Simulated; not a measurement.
# Te8Al2Li2Ti4N4Br4, a composed functional: a self-consistent calculation at fixed positions

Program: an electronic-structure code (development build), plane waves with its own PAW datasets. The cell is a stack of two films. It was generated, and needn't be a real material.

## Input

Lengths are in Å, energies in eV and positions fractional. Keys for the starting density, mixing and convergence are left out.

```yaml
crystal:
  lattice:
    - [10.614816, 0.174266, -0.319737]
    - [0.068289, 4.052703, -0.006566]
    - [-0.436781, -0.02289, 13.881522]
  atoms:
    - { symbol: Te, position: [0.879678, 0.9512, 0.037253] }
    - { symbol: Te, position: [0.088987, 0.458748, 0.521132] }
    - { symbol: Te, position: [0.611926, 0.012706, 0.247333] }
    - { symbol: Te, position: [0.34848, 0.471934, 0.314516] }
    - { symbol: Al, position: [0.739175, 0.991182, 0.405457] }
    - { symbol: Al, position: [0.243503, 0.485126, 0.132515] }
    - { symbol: Te, position: [0.872741, 0.296862, 0.322281] }
    - { symbol: Te, position: [0.089613, 0.792901, 0.225822] }
    - { symbol: Te, position: [0.589651, 0.651426, 0.510419] }
    - { symbol: Te, position: [0.399137, 0.177128, 0.062685] }
    - { symbol: Li, position: [0.743106, 0.497541, 0.133028] }
    - { symbol: Li, position: [0.223959, 0.006264, 0.418677] }
    - { symbol: Ti, position: [0.62969, 0.037822, 0.746666] }
    - { symbol: Ti, position: [0.62922, 0.043384, 0.939793] }
    - { symbol: Ti, position: [0.454455, 0.500504, 0.642465] }
    - { symbol: Ti, position: [0.465059, 0.516501, 0.843468] }
    - { symbol: "N", position: [0.500429, 0.040666, 0.647592] }
    - { symbol: "N", position: [0.489236, 0.060373, 0.84908] }
    - { symbol: "N", position: [0.589509, 0.558761, 0.749383] }
    - { symbol: "N", position: [0.604003, 0.538383, 0.948338] }
    - { symbol: Br, position: [0.885085, 0.05692, 0.646691] }
    - { symbol: Br, position: [0.885145, 0.029331, 0.849421] }
    - { symbol: Br, position: [0.212411, 0.545205, 0.744107] }
    - { symbol: Br, position: [0.219769, 0.510865, 0.947043] }
kpoints:
  mp_grid: { grid: [2, 5, 2], shift: [0.0, 0.0, 0.0] }
magnetization:
  spin_polarized: false
scf:
  occupations: { method: fermi_dirac }
  lower_state_search: "off"
hamiltonian:
  pseudopotentials: { kind: paw }
  xc:
    exchange: { pbe: { weight: 1.0, kappa: 0.878, mu: 0.2479 } }
    correlation: pbe
basis:
  ecutwfc: 420
```

## Result

- Free energy: -80332.4654 eV per cell, -3347.1861 eV per atom (its zero depends on the PAW datasets)
- Energy extrapolated to zero smearing: -80332.2803 eV per cell
- Valence electrons: 236
- k-points at the start of the run: 12
- Spin: not polarised

Electrons near each atom are the smooth valence density's integral over a sphere (radii in Å: Te 1.40, Al 1.40, Li 1.40, Ti 1.40, N 1.02, Br 1.40). The spheres may overlap, only waves up to 11 Å⁻¹ are summed, and the values aren't ionic charges.

| Atom | Electrons |
|---|---|
| Te 1 | 14.09 |
| Te 2 | 13.90 |
| Te 3 | 14.11 |
| Te 4 | 14.04 |
| Al 5 | 2.25 |
| Al 6 | 2.36 |
| Te 7 | 14.18 |
| Te 8 | 14.11 |
| Te 9 | 14.18 |
| Te 10 | 14.20 |
| Li 11 | 2.55 |
| Li 12 | 2.59 |
| Ti 13 | 11.44 |
| Ti 14 | 11.38 |
| Ti 15 | 11.33 |
| Ti 16 | 11.67 |
| N 17 | 4.89 |
| N 18 | 5.03 |
| N 19 | 5.00 |
| N 20 | 4.82 |
| Br 21 | 5.97 |
| Br 22 | 6.01 |
| Br 23 | 6.01 |
| Br 24 | 6.09 |

Long-wave Fourier components of the smooth valence density, as its integral over the cell times exp(-iG·r), in electrons:

| h k l | d, Å | Re | Im |
|---|---|---|---|
| 0 0 1 | 13.862 | 7.43 | -3.88 |
| 1 0 0 | 10.595 | -40.6 | 13.7 |
| 1 0 -1 | 8.679 | -0.65 | 36.9 |
| 1 0 1 | 8.179 | -17.3 | -24.5 |
| 0 0 2 | 6.931 | -12.0 | 6.24 |
| 1 0 -2 | 5.971 | 15.6 | 5.75 |
| 1 0 2 | 5.644 | 1.97 | -4.74 |
| 2 0 0 | 5.298 | 31.2 | -10.7 |
| 2 0 -1 | 5.053 | -20.9 | 1.68 |
| 2 0 1 | 4.850 | 5.77 | 37.7 |
| 0 0 3 | 4.621 | 14.9 | 21.8 |
| 2 0 -2 | 4.340 | 2.07 | 13.7 |
| 1 0 -3 | 4.334 | -0.73 | 6.95 |
| 1 0 3 | 4.143 | -3.51 | 5.42 |

This state isn't known to be the ground state.
